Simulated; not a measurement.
# S4Sr2Ni2, PBE with spin-orbit coupling: a self-consistent calculation at fixed positions

Program: an electronic-structure code (development build), plane waves with its own PAW datasets. The cell is a known structure type with other elements put in, then strained and with its atoms displaced. It was generated, and needn't be a real material.

## Input

Lengths are in Å, energies in eV and positions fractional. Keys for the starting density, mixing and convergence are left out.

```yaml
crystal:
  lattice:
    - [4.358051, 0.006421, 0.003983]
    - [0.006421, 4.38919, -0.011445]
    - [0.007996, -0.022976, 8.77537]
  atoms:
    - { symbol: S, position: [0.758294, 0.300686, 0.485846] }
    - { symbol: S, position: [0.219781, 0.674717, 0.478587] }
    - { symbol: S, position: [0.288777, 0.205233, 0.190785] }
    - { symbol: S, position: [0.769394, 0.687757, 0.837556] }
    - { symbol: Sr, position: [0.312516, 0.198759, 0.825457] }
    - { symbol: Sr, position: [0.70421, 0.73824, 0.181731] }
    - { symbol: Ni, position: [0.226012, 0.252305, 0.389615], spin: 2, spin_axis: [0.00091, -0.00262, 1.0] }
    - { symbol: Ni, position: [0.786637, 0.812077, 0.573966], spin: 2, spin_axis: [0.00091, -0.00262, 1.0] }
kpoints:
  mp_grid: { grid: [4, 4, 2], shift: [0.0, 0.0, 0.5] }
magnetization:
  noncollinear: true
  spin_orbit: true
scf:
  occupations: { method: fermi_dirac }
hamiltonian:
  pseudopotentials: { kind: paw_fr }
  xc: pbe
basis:
  ecutwfc: 420
```

## Result

- Free energy: -22384.3675 eV per cell, -2798.0459 eV per atom (its zero depends on the PAW datasets)
- Energy extrapolated to zero smearing: -22384.2819 eV per cell
- Valence electrons: 80
- k-points at the start of the run: 32
- Spin: spinor wavefunctions, with every site's spin moment under 0.01 μB

Electrons near each atom are the smooth valence density's integral over a sphere (radii in Å: S 1.32, Sr 1.40, Ni 1.38). The spheres may overlap, only waves up to 11 Å⁻¹ are summed, and the values aren't ionic charges.

| Atom | Electrons |
|---|---|
| S 1 | 5.45 |
| S 2 | 5.64 |
| S 3 | 6.17 |
| S 4 | 5.35 |
| Sr 5 | 7.98 |
| Sr 6 | 8.06 |
| Ni 7 | 18.84 |
| Ni 8 | 17.81 |

Long-wave Fourier components of the smooth valence density, as its integral over the cell times exp(-iG·r), in electrons:

| h k l | d, Å | Re | Im |
|---|---|---|---|
| 0 0 1 | 8.775 | -27.0 | -5.14 |
| 0 1 0 | 4.389 | 3.72 | -1.17 |
| 0 0 2 | 4.388 | 7.00 | 5.91 |
| 1 0 0 | 4.358 | 1.99 | 0.23 |
| 0 1 -1 | 3.934 | 9.89 | -3.14 |
| 0 1 1 | 3.917 | -13.5 | 2.62 |
| 1 0 1 | 3.906 | -20.4 | -0.49 |
| 1 0 -1 | 3.900 | 5.26 | -2.02 |
| 0 1 -2 | 3.111 | -26.4 | 10.3 |
| 1 1 0 | 3.097 | -34.9 | 4.66 |
| 0 1 2 | 3.095 | 27.0 | 0.39 |
| 1 0 2 | 3.095 | 32.3 | 5.98 |
| 1 0 -2 | 3.089 | -21.8 | 5.99 |
| 1 -1 0 | 3.088 | 35.0 | -0.38 |

This state isn't known to be the ground state.
